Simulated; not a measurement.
# O8W2Co2, PBE: a self-consistent calculation at fixed positions

Program: an electronic-structure code (development build), plane waves with its own PAW datasets. The cell is disordered. It was generated, and needn't be a real material.

## Input

Lengths are in Å, energies in eV and positions fractional. Keys for the starting density, mixing and convergence are left out.

```yaml
crystal:
  lattice:
    - [5.480922, 0.155906, -0.017932]
    - [0.328003, 5.362864, -0.121719]
    - [-0.622175, -0.201603, 4.69161]
  atoms:
    - { symbol: O, position: [0.14945, 0.406985, 0.956787] }
    - { symbol: O, position: [0.037247, 0.159032, 0.717743] }
    - { symbol: O, position: [0.083851, 0.977721, 0.193414] }
    - { symbol: O, position: [0.055566, 0.648764, 0.208912] }
    - { symbol: W, position: [0.676003, 0.139298, 0.967775] }
    - { symbol: W, position: [0.336645, 0.301525, 0.435056] }
    - { symbol: O, position: [0.889914, 0.310264, 0.41109] }
    - { symbol: O, position: [0.647651, 0.529032, 0.269073] }
    - { symbol: O, position: [0.564368, 0.584808, 0.901704] }
    - { symbol: O, position: [0.813317, 0.527538, 0.69517] }
    - { symbol: Co, position: [0.797076, 0.872094, 0.46402] }
    - { symbol: Co, position: [0.203962, 0.782281, 0.802764] }
kpoints:
  mp_grid: { grid: [4, 4, 4], shift: [0.5, 0.5, 0.5] }
magnetization:
  spin_polarized: false
scf:
  occupations: { method: fermi_dirac, width: 0.0185 }
  lower_state_search: "off"
hamiltonian:
  pseudopotentials: { kind: paw }
  xc: pbe
basis:
  ecutwfc: 420
```

## Result

- Free energy: -35528.0205 eV per cell, -2960.6684 eV per atom (its zero depends on the PAW datasets)
- Energy extrapolated to zero smearing: -35528.0126 eV per cell
- Valence electrons: 110
- k-points at the start of the run: 32
- Spin: not polarised

Electrons near each atom are the smooth valence density's integral over a sphere (radii in Å: O 0.95, W 1.40, Co 1.39). The spheres may overlap, only waves up to 11 Å⁻¹ are summed, and the values aren't ionic charges.

| Atom | Electrons |
|---|---|
| O 1 | 5.40 |
| O 2 | 5.47 |
| O 3 | 5.44 |
| O 4 | 5.40 |
| W 5 | 11.80 |
| W 6 | 11.73 |
| O 7 | 5.44 |
| O 8 | 5.44 |
| O 9 | 5.40 |
| O 10 | 5.39 |
| Co 11 | 16.36 |
| Co 12 | 16.19 |

Long-wave Fourier components of the smooth valence density, as its integral over the cell times exp(-iG·r), in electrons:

| h k l | d, Å | Re | Im |
|---|---|---|---|
| 1 0 0 | 5.415 | 14.3 | 5.07 |
| 0 1 0 | 5.343 | 0.60 | 4.21 |
| 0 0 1 | 4.684 | -4.34 | 5.15 |
| 1 1 0 | 3.966 | 8.90 | 11.8 |
| 1 0 -1 | 3.795 | -14.1 | -11.3 |
| 1 -1 0 | 3.659 | 5.99 | -2.76 |
| 0 1 -1 | 3.635 | 3.41 | -0.64 |
| 0 1 1 | 3.419 | -10.5 | 1.60 |
| 1 0 1 | 3.334 | 4.41 | -9.70 |
| 1 1 -1 | 3.262 | 8.29 | -14.5 |
| 1 -1 -1 | 2.950 | -20.2 | 11.2 |
| 1 1 1 | 2.836 | 22.1 | 5.78 |
| 1 -1 1 | 2.821 | -21.4 | -14.9 |
| 2 0 0 | 2.707 | -19.3 | -11.0 |

This state isn't known to be the ground state.
